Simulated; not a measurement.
# O4Ag2B2, a composed functional: a self-consistent calculation at fixed positions

Program: an electronic-structure code (development build), plane waves with its own PAW datasets. The cell is a known structure type with other elements put in, at an estimated volume. It was generated, and needn't be a real material.

## Input

Lengths are in Å, energies in eV and positions fractional. Keys for the starting density, mixing and convergence are left out.

```yaml
crystal:
  lattice:
    - [2.804038, 0.0, 0.0]
    - [-1.402019, 2.428371, 0.0]
    - [0.0, 0.0, 11.444502]
  atoms:
    - { symbol: O, position: [0.3333, 0.6667, 0.0804] }
    - { symbol: O, position: [0.6666, 0.3333, 0.5804] }
    - { symbol: O, position: [0.3333, 0.6667, 0.4196] }
    - { symbol: O, position: [0.6667, 0.3334, 0.9196] }
    - { symbol: Ag, position: [0.3333, 0.6667, 0.25] }
    - { symbol: Ag, position: [0.6666, 0.3333, 0.75] }
    - { symbol: B, position: [0.0, 0.0, 0.0] }
    - { symbol: B, position: [0.0, 0.0, 0.5] }
kpoints:
  mp_grid: { grid: [7, 7, 2], shift: [0.0, 0.0, 0.0] }
magnetization:
  spin_polarized: false
scf:
  occupations: { method: fermi_dirac, width: 0.065 }
  lower_state_search: "off"
hamiltonian:
  pseudopotentials: { kind: paw }
  xc: { exchange: r2scan, correlation: pbe }
basis:
  ecutwfc: 500
```

## Result

- Free energy: -17788.8971 eV per cell, -2223.6121 eV per atom (its zero depends on the PAW datasets)
- Energy extrapolated to zero smearing: -17788.8971 eV per cell
- Valence electrons: 68
- k-points at the start of the run: 50
- Spin: not polarised

Electrons near each atom are the smooth valence density's integral over a sphere (radii in Å: O 0.95, Ag 1.40, B 1.15). The spheres may overlap, only waves up to 11 Å⁻¹ are summed, and the values aren't ionic charges.

| Atom | Electrons |
|---|---|
| O 1 | 5.74 |
| O 2 | 5.74 |
| O 3 | 5.74 |
| O 4 | 5.74 |
| Ag 5 | 18.60 |
| Ag 6 | 18.60 |
| B 7 | 2.51 |
| B 8 | 2.51 |

Long-wave Fourier components of the smooth valence density, as the integral over the cell of the density times exp(-iG·r), in electrons:

| h k l | d, Å | Re | Im |
|---|---|---|---|
| 0 0 2 | 5.722 | -17.3 | 0.00 |
| 0 0 4 | 2.861 | 19.1 | 0.00 |
| 0 1 0 | 2.428 | -16.7 | 0.00 |
| 1 0 0 | 2.428 | -16.7 | 0.00 |
| 1 -1 0 | 2.428 | -16.8 | -0.01 |
| 0 1 1 | 2.376 | 24.0 | 0.00 |
| 0 1 -1 | 2.376 | -24.0 | 0.00 |
| 1 0 1 | 2.376 | -24.0 | -0.01 |
| 1 0 -1 | 2.376 | 24.0 | 0.01 |
| 1 -1 1 | 2.376 | 24.0 | 0.01 |
| 1 -1 -1 | 2.376 | -24.0 | -0.01 |
| 0 1 2 | 2.235 | 6.94 | 0.00 |
| 0 1 -2 | 2.235 | 6.95 | 0.00 |
| 1 0 2 | 2.235 | 6.95 | 0.00 |

This state isn't known to be the ground state.
